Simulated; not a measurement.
# Ir4Ge4Zn4, a composed functional: a self-consistent calculation at fixed positions

Program: an electronic-structure code (development build), plane waves with its own PAW datasets. The cell is a known structure type with other elements put in, at an estimated volume. It was generated, and needn't be a real material.

## Input

Lengths are in Å, energies in eV and positions fractional. Keys for the starting density, mixing and convergence are left out.

```yaml
crystal:
  lattice:
    - [5.463607, 0.0, 0.0]
    - [0.0, 5.463607, 0.0]
    - [0.0, 0.0, 5.463607]
  atoms:
    - { symbol: Ir, position: [0.9933, 0.2612, 0.0022] }
    - { symbol: Ir, position: [0.0067, 0.7388, 0.5022] }
    - { symbol: Ir, position: [0.5067, 0.2612, 0.5022] }
    - { symbol: Ir, position: [0.4933, 0.7388, 0.0022] }
    - { symbol: Ge, position: [0.3776, 0.6276, 0.3776] }
    - { symbol: Ge, position: [0.6224, 0.3724, 0.8776] }
    - { symbol: Ge, position: [0.1224, 0.6276, 0.8776] }
    - { symbol: Ge, position: [0.8776, 0.3724, 0.3776] }
    - { symbol: Zn, position: [0.6224, 0.8724, 0.6224] }
    - { symbol: Zn, position: [0.3776, 0.1276, 0.1224] }
    - { symbol: Zn, position: [0.8776, 0.8724, 0.1224] }
    - { symbol: Zn, position: [0.1224, 0.1276, 0.6224] }
kpoints:
  mp_grid: { grid: [4, 4, 4], shift: [0.0, 0.0, 0.0] }
magnetization:
  spin_polarized: false
scf:
  occupations: { method: fermi_dirac }
  lower_state_search: "off"
hamiltonian:
  pseudopotentials: { kind: paw }
  xc: { exchange: { pbe: 0.8, slater: 0.2 }, correlation: lyp }
basis:
  ecutwfc: 420
```

## Result

- Free energy: -77663.2976 eV per cell, -6471.9415 eV per atom (its zero depends on the PAW datasets)
- Energy extrapolated to zero smearing: -77663.2058 eV per cell
- Valence electrons: 172
- k-points at the start of the run: 27
- Spin: not polarised

Electrons near each atom are the smooth valence density's integral over a sphere (radii in Å: Ir 1.40, Ge 1.40, Zn 1.40). The spheres may overlap, only waves up to 11 Å⁻¹ are summed, and the values aren't ionic charges.

| Atom | Electrons |
|---|---|
| Ir 1 | 16.88 |
| Ir 2 | 16.88 |
| Ir 3 | 16.88 |
| Ir 4 | 16.88 |
| Ge 5 | 14.04 |
| Ge 6 | 14.04 |
| Ge 7 | 14.04 |
| Ge 8 | 14.04 |
| Zn 9 | 12.08 |
| Zn 10 | 12.08 |
| Zn 11 | 12.08 |
| Zn 12 | 12.08 |

Long-wave Fourier components of the smooth valence density, as its integral over the cell times exp(-iG·r), in electrons:

| h k l | d, Å | Re | Im |
|---|---|---|---|
| 0 1 0 | 5.464 | -8.71 | 0.00 |
| 1 1 0 | 3.863 | 4.99 | 0.00 |
| 1 -1 0 | 3.863 | -4.99 | 0.00 |
| 1 1 1 | 3.154 | -2.44 | -14.4 |
| 1 1 -1 | 3.154 | 2.44 | -14.4 |
| 1 -1 1 | 3.154 | 2.44 | 14.4 |
| 1 -1 -1 | 3.154 | -2.44 | 14.4 |
| 0 0 2 | 2.732 | 38.7 | 3.70 |
| 0 2 0 | 2.732 | -38.3 | 0.00 |
| 2 0 0 | 2.732 | 38.6 | 0.00 |
| 0 1 2 | 2.443 | -2.47 | -44.1 |
| 0 1 -2 | 2.443 | -2.47 | 44.1 |
| 1 2 0 | 2.443 | -44.4 | 0.00 |
| 1 -2 0 | 2.443 | 44.4 | 0.00 |

This state isn't known to be the ground state.
